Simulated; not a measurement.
# PaNa3F8, r2SCAN: a self-consistent calculation at fixed positions

Program: an electronic-structure code (development build), plane waves with its own PAW datasets. The cell is a known structure type with other elements put in, at an estimated volume, with no exact symmetry. It was generated, and needn't be a real material.

## Input

Lengths are in Å, energies in eV and positions fractional. Keys for the starting density, mixing and convergence are left out.

```yaml
crystal:
  lattice:
    - [0.03862664, 5.81445129, 0.05192958]
    - [5.56202336, 0.03862664, -0.07408287]
    - [2.87417184, 2.87477588, -5.56024781]
  atoms:
    - { symbol: Pa, position: [0.961352, 0.985899, 0.016593] }
    - { symbol: Na, position: [0.26017, 0.750761, 0.501315] }
    - { symbol: Na, position: [0.785142, 0.284842, 0.485423] }
    - { symbol: Na, position: [0.542903, 0.527841, 0.986053] }
    - { symbol: F, position: [0.310028, 0.323411, 0.780826] }
    - { symbol: F, position: [0.316939, 0.865281, 0.777717] }
    - { symbol: F, position: [0.915768, 0.927724, 0.704358] }
    - { symbol: F, position: [0.845806, 0.3832, 0.787322] }
    - { symbol: F, position: [0.678702, 0.088462, 0.253829] }
    - { symbol: F, position: [0.648979, 0.655309, 0.226079] }
    - { symbol: F, position: [0.150262, 0.583055, 0.235012] }
    - { symbol: F, position: [0.088485, 0.084744, 0.287954] }
kpoints:
  mp_grid: { grid: [4, 4, 3], shift: [0.5, 0.5, 0.0] }
magnetization:
  spin_polarized: false
scf:
  occupations: { method: fermi_dirac }
  lower_state_search: "off"
hamiltonian:
  pseudopotentials: { kind: paw }
  xc: r2scan
basis:
  ecutwfc: 500
```

## Result

- Free energy: -24619.0143 eV per cell, -2051.5845 eV per atom (its zero depends on the PAW datasets)
- Energy extrapolated to zero smearing: -24619.0143 eV per cell
- Valence electrons: 96
- k-points at the start of the run: 24
- Spin: not polarised

Electrons near each atom are the smooth valence density's integral over a sphere (radii in Å: Pa 1.40, Na 1.40, F 0.96). The spheres may overlap, only waves up to 11 Å⁻¹ are summed, and the values aren't ionic charges.

| Atom | Electrons |
|---|---|
| Pa 1 | 9.54 |
| Na 2 | 8.26 |
| Na 3 | 8.33 |
| Na 4 | 8.32 |
| F 5 | 6.71 |
| F 6 | 6.70 |
| F 7 | 6.70 |
| F 8 | 6.72 |
| F 9 | 6.77 |
| F 10 | 6.77 |
| F 11 | 6.70 |
| F 12 | 6.69 |

Long-wave Fourier components of the smooth valence density, as its integral over the cell times exp(-iG·r), in electrons:

| h k l | d, Å | Re | Im |
|---|---|---|---|
| 0 0 1 | 5.547 | 2.86 | -1.18 |
| 1 0 0 | 5.189 | 9.12 | 2.75 |
| 1 0 1 | 5.110 | 2.75 | 3.03 |
| 0 1 1 | 5.025 | 0.54 | 0.98 |
| 0 1 0 | 4.918 | 3.17 | 1.68 |
| 1 1 1 | 4.046 | 0.39 | 1.70 |
| 1 -1 0 | 3.990 | 1.15 | 4.48 |
| 1 -1 -1 | 3.289 | 14.3 | -0.36 |
| 1 1 2 | 3.279 | 29.8 | -3.18 |
| 1 1 0 | 3.259 | 27.5 | -5.59 |
| 1 -1 1 | 3.191 | 29.5 | -0.98 |
| 1 0 -1 | 3.147 | -11.2 | 2.42 |
| 0 1 2 | 3.118 | 1.81 | -0.36 |
| 1 0 2 | 3.094 | -2.24 | 1.46 |

This state isn't known to be the ground state.
